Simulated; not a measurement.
# Co4Sb4S4, RPBE: a self-consistent calculation at fixed positions

Program: an electronic-structure code (development build), plane waves with its own PAW datasets. The cell is a known structure type with other elements put in, then strained and with its atoms displaced. It was generated, and needn't be a real material.

## Input

Lengths are in Å, energies in eV and positions fractional. Keys for the starting density, mixing and convergence are left out.

```yaml
crystal:
  lattice:
    - [5.846214, -0.045802, 0.03055]
    - [-0.045761, 5.989323, -0.081971]
    - [0.030414, -0.081678, 6.027091]
  atoms:
    - { symbol: Co, position: [0.017138, 0.256209, 0.990983] }
    - { symbol: Co, position: [0.004278, 0.74222, 0.502709] }
    - { symbol: Co, position: [0.508048, 0.246689, 0.494268] }
    - { symbol: Co, position: [0.48147, 0.740421, 0.005409] }
    - { symbol: Sb, position: [0.394584, 0.638856, 0.387518] }
    - { symbol: Sb, position: [0.60021, 0.360048, 0.87996] }
    - { symbol: Sb, position: [0.119468, 0.636103, 0.891638] }
    - { symbol: Sb, position: [0.878989, 0.368193, 0.386971] }
    - { symbol: S, position: [0.597899, 0.872726, 0.616089] }
    - { symbol: S, position: [0.395711, 0.119596, 0.12273] }
    - { symbol: S, position: [0.8838, 0.883606, 0.109123] }
    - { symbol: S, position: [0.143325, 0.137742, 0.611446] }
kpoints:
  mp_grid: { grid: [3, 3, 3], shift: [0.0, 0.5, 0.0] }
magnetization:
  spin_polarized: false
scf:
  occupations: { method: fermi_dirac }
  lower_state_search: "off"
hamiltonian:
  pseudopotentials: { kind: paw }
  xc: rpbe
basis:
  ecutwfc: 420
```

## Result

- Free energy: -50120.3097 eV per cell, -4176.6925 eV per atom (its zero depends on the PAW datasets)
- Energy extrapolated to zero smearing: -50120.2934 eV per cell
- Valence electrons: 152
- k-points at the start of the run: 14
- Spin: not polarised

Electrons near each atom are the smooth valence density's integral over a sphere (radii in Å: Co 1.39, Sb 1.40, S 1.32). The spheres may overlap, only waves up to 11 Å⁻¹ are summed, and the values aren't ionic charges.

| Atom | Electrons |
|---|---|
| Co 1 | 16.77 |
| Co 2 | 16.77 |
| Co 3 | 17.07 |
| Co 4 | 17.01 |
| Sb 5 | 13.40 |
| Sb 6 | 13.28 |
| Sb 7 | 13.38 |
| Sb 8 | 13.28 |
| S 9 | 5.44 |
| S 10 | 5.41 |
| S 11 | 5.35 |
| S 12 | 5.35 |

Long-wave Fourier components of the smooth valence density, as its integral over the cell times exp(-iG·r), in electrons:

| h k l | d, Å | Re | Im |
|---|---|---|---|
| 0 0 1 | 6.025 | -0.28 | 0.12 |
| 0 1 0 | 5.987 | -21.8 | -0.14 |
| 1 0 0 | 5.846 | -2.85 | -4.08 |
| 0 1 -1 | 4.306 | -1.55 | 0.67 |
| 1 0 1 | 4.216 | 2.24 | -3.09 |
| 1 -1 0 | 4.215 | -16.5 | -0.47 |
| 0 1 1 | 4.191 | 0.76 | 0.04 |
| 1 0 -1 | 4.175 | -0.50 | -5.55 |
| 1 1 0 | 4.151 | 14.6 | 0.53 |
| 1 -1 1 | 3.497 | 11.7 | 34.0 |
| 1 1 -1 | 3.437 | 11.3 | -29.3 |
| 1 -1 -1 | 3.412 | -7.19 | 32.7 |
| 1 1 1 | 3.400 | -9.46 | -29.9 |
| 0 0 2 | 3.013 | 57.0 | 25.6 |

This state isn't known to be the ground state.
